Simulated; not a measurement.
# Ni3B5SiYb2, r2SCAN: a self-consistent calculation at fixed positions

Program: an electronic-structure code (development build), plane waves with its own PAW datasets. The cell is a crystal's, with a point defect. It was generated, and needn't be a real material.

## Input

Lengths are in Å, energies in eV and positions fractional. Keys for the starting density, mixing and convergence are left out.

```yaml
crystal:
  lattice:
    - [3.893196, 4.41352, 0.04474]
    - [3.976854, -4.487678, -0.0735]
    - [0.012983, -0.047315, -3.51474]
  atoms:
    - { symbol: Ni, position: [0.242718, 0.246075, 0.016447] }
    - { symbol: Ni, position: [0.766625, 0.750632, 0.989148] }
    - { symbol: B, position: [0.404957, 0.080434, 0.512586] }
    - { symbol: B, position: [0.608495, 0.928817, 0.49262] }
    - { symbol: Si, position: [0.068118, 0.38335, 0.479155] }
    - { symbol: B, position: [0.930389, 0.614568, 0.515557] }
    - { symbol: B, position: [0.390043, 0.378025, 0.508114] }
    - { symbol: B, position: [0.634159, 0.645217, 0.500629] }
    - { symbol: Yb, position: [0.257334, 0.738417, 0.013011] }
    - { symbol: Yb, position: [0.710382, 0.280989, 0.014199] }
    - { symbol: Ni, position: [0.009903, 0.001214, 0.500529] }
kpoints:
  mp_grid: { grid: [3, 3, 5], shift: [0.5, 0.0, 0.0] }
magnetization:
  spin_polarized: false
scf:
  occupations: { method: fermi_dirac }
  lower_state_search: standard
hamiltonian:
  pseudopotentials: { kind: paw }
  xc: r2scan
basis:
  ecutwfc: 500
```

## Result

- Free energy: -46572.7934 eV per cell, -4233.8903 eV per atom (its zero depends on the PAW datasets)
- Energy extrapolated to zero smearing: -46572.6462 eV per cell
- Valence electrons: 121
- k-points at the start of the run: 23
- Spin: not polarised

Electrons near each atom are the smooth valence density's integral over a sphere (radii in Å: Ni 1.38, B 1.15, Si 1.40, Yb 1.40). The spheres may overlap, only waves up to 11 Å⁻¹ are summed, and the values aren't ionic charges.

| Atom | Electrons |
|---|---|
| Ni 1 | 18.40 |
| Ni 2 | 18.23 |
| B 3 | 3.19 |
| B 4 | 3.18 |
| Si 5 | 4.76 |
| B 6 | 3.35 |
| B 7 | 3.21 |
| B 8 | 3.24 |
| Yb 9 | 22.14 |
| Yb 10 | 22.23 |
| Ni 11 | 17.87 |

Long-wave Fourier components of the smooth valence density, as its integral over the cell times exp(-iG·r), in electrons:

| h k l | d, Å | Re | Im |
|---|---|---|---|
| 0 1 0 | 5.950 | 8.47 | -0.01 |
| 1 0 0 | 5.841 | 10.2 | -1.47 |
| 1 -1 0 | 4.449 | 10.2 | -8.10 |
| 1 1 0 | 3.934 | 14.8 | 1.31 |
| 0 0 1 | 3.514 | 39.9 | -3.43 |
| 0 1 1 | 3.057 | -19.0 | 0.56 |
| 1 0 -1 | 3.027 | -12.2 | -0.43 |
| 0 1 -1 | 2.995 | -13.8 | -0.22 |
| 1 0 1 | 2.995 | -16.6 | 0.34 |
| 0 2 0 | 2.975 | -43.1 | 2.67 |
| 2 0 0 | 2.920 | -40.8 | -6.20 |
| 1 -1 -1 | 2.794 | -17.1 | -7.01 |
| 1 -2 0 | 2.793 | 22.0 | 2.58 |
| 2 -1 0 | 2.758 | 26.7 | 1.38 |

This state isn't known to be the ground state.
